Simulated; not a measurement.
# Si6V2, PBE0: a self-consistent calculation at fixed positions

Program: an electronic-structure code (development build), plane waves with its own PAW datasets. The cell is a known structure type with other elements put in, at an estimated volume. It was generated, and needn't be a real material.

## Input

Lengths are in Å, energies in eV and positions fractional. Keys for the starting density, mixing and convergence are left out.

```yaml
crystal:
  lattice:
    - [4.614582, 0.0, 0.0]
    - [0.0, 4.614582, 0.0]
    - [0.0, 0.0, 4.614582]
  atoms:
    - { symbol: Si, position: [0.25, 0.0, 0.5] }
    - { symbol: Si, position: [0.5, 0.75, 0.0] }
    - { symbol: Si, position: [0.75, 0.0, 0.5] }
    - { symbol: Si, position: [0.5, 0.25, 0.0] }
    - { symbol: Si, position: [0.0, 0.5, 0.75] }
    - { symbol: Si, position: [0.0, 0.5, 0.25] }
    - { symbol: V, position: [0.0, 0.0, 0.0] }
    - { symbol: V, position: [0.5, 0.5, 0.5] }
kpoints:
  mp_grid: { grid: [2, 2, 2], shift: [0, 0, 0] }
magnetization:
  spin_polarized: false
scf:
  occupations: { method: fermi_dirac }
hamiltonian:
  pseudopotentials: { kind: paw }
  xc: pbe0
basis:
  ecutwfc: 420
```

## Result

The hybrid ran on the mesh above. Its free energy and density were then corrected to a 4×4×4 mesh, by adding the change that a PBE run showed between the two meshes.

- Free energy: -9639.8635 eV per cell, -1204.9829 eV per atom (its zero depends on the PAW datasets)
- Valence electrons: 50
- k-points at the start of the run: 4
- Spin: not polarised

Electrons near each atom are the smooth valence density's integral over a sphere (radii in Å: Si 1.40, V 1.40). The spheres may overlap, only waves up to 11 Å⁻¹ are summed, and the values aren't ionic charges.

| Atom | Electrons |
|---|---|
| Si 1 | 3.88 |
| Si 2 | 3.88 |
| Si 3 | 3.88 |
| Si 4 | 3.88 |
| Si 5 | 3.88 |
| Si 6 | 3.88 |
| V 7 | 12.80 |
| V 8 | 12.80 |

Long-wave Fourier components of the smooth valence density, as its integral over the cell times exp(-iG·r), in electrons:

| h k l | d, Å | Re | Im |
|---|---|---|---|
| 0 1 1 | 3.263 | 15.1 | 0.00 |
| 0 1 -1 | 3.263 | 15.1 | 0.00 |
| 1 0 1 | 3.263 | 15.1 | 0.00 |
| 1 0 -1 | 3.263 | 15.1 | 0.00 |
| 1 1 0 | 3.263 | 15.1 | 0.00 |
| 1 -1 0 | 3.263 | 15.1 | 0.00 |
| 0 0 2 | 2.307 | 14.0 | 0.00 |
| 0 2 0 | 2.307 | 14.0 | 0.00 |
| 2 0 0 | 2.307 | 14.0 | 0.00 |
| 0 1 2 | 2.064 | 0.31 | 0.00 |
| 0 1 -2 | 2.064 | 0.31 | 0.00 |
| 0 2 1 | 2.064 | -0.31 | 0.00 |
| 0 2 -1 | 2.064 | -0.31 | 0.00 |
| 1 0 2 | 2.064 | -0.31 | 0.00 |

This state isn't known to be the ground state.
